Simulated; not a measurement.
# Se2Na4, PBE with spin-orbit coupling: a self-consistent calculation at fixed positions

Program: an electronic-structure code (development build), plane waves with its own PAW datasets. The cell is a known structure type with other elements put in, then strained and with its atoms displaced. It was generated, and needn't be a real material.

## Input

Lengths are in Å, energies in eV and positions fractional. Keys for the starting density, mixing and convergence are left out.

```yaml
crystal:
  lattice:
    - [5.375849, -0.08882, 0.094981]
    - [-2.764845, 4.83259, -0.073024]
    - [0.126788, -0.039357, 7.280042]
  atoms:
    - { symbol: Se, position: [0.304724, 0.646062, 0.270913] }
    - { symbol: Se, position: [0.698462, 0.316489, 0.794849] }
    - { symbol: Na, position: [0.003931, 0.022527, 0.004886] }
    - { symbol: Na, position: [0.999964, 0.997847, 0.51931] }
    - { symbol: Na, position: [0.700578, 0.322788, 0.286072] }
    - { symbol: Na, position: [0.300519, 0.662805, 0.752675] }
kpoints:
  mp_grid: { grid: [4, 4, 3], shift: [0.0, 0.0, 0.0] }
magnetization:
  noncollinear: true
  spin_orbit: true
scf:
  occupations: { method: fermi_dirac }
hamiltonian:
  pseudopotentials: { kind: paw_fr }
  xc: pbe
basis:
  ecutwfc: 420
```

## Result

- Free energy: -16889.1263 eV per cell, -2814.8544 eV per atom (its zero depends on the PAW datasets)
- Energy extrapolated to zero smearing: -16889.1222 eV per cell
- Valence electrons: 68
- k-points at the start of the run: 26
- Spin: spinor wavefunctions, with every site's spin moment under 0.01 μB

Electrons near each atom are the smooth valence density's integral over a sphere (radii in Å: Se 1.40, Na 1.40). The spheres may overlap, only waves up to 11 Å⁻¹ are summed, and the values aren't ionic charges.

| Atom | Electrons |
|---|---|
| Se 1 | 14.87 |
| Se 2 | 14.88 |
| Na 3 | 8.12 |
| Na 4 | 8.12 |
| Na 5 | 8.20 |
| Na 6 | 8.21 |

Long-wave Fourier components of the smooth valence density, as its integral over the cell times exp(-iG·r), in electrons:

| h k l | d, Å | Re | Im |
|---|---|---|---|
| 0 0 1 | 7.276 | 0.55 | 0.48 |
| 0 1 0 | 4.786 | -6.20 | -2.98 |
| 1 -1 0 | 4.750 | -13.0 | 3.58 |
| 1 0 0 | 4.621 | 1.52 | -0.08 |
| 1 -1 1 | 4.044 | 7.99 | -2.82 |
| 0 1 -1 | 4.017 | -8.52 | -6.92 |
| 0 1 1 | 3.981 | 8.92 | -1.41 |
| 1 0 1 | 3.946 | -9.91 | 4.00 |
| 1 -1 -1 | 3.914 | -8.97 | -0.48 |
| 1 0 -1 | 3.857 | 9.63 | 2.14 |
| 0 0 2 | 3.638 | -21.6 | 10.9 |
| 1 -1 2 | 2.939 | 37.1 | -12.7 |
| 0 1 -2 | 2.910 | 23.4 | 6.25 |
| 1 0 2 | 2.894 | 17.7 | -4.03 |

This state isn't known to be the ground state.
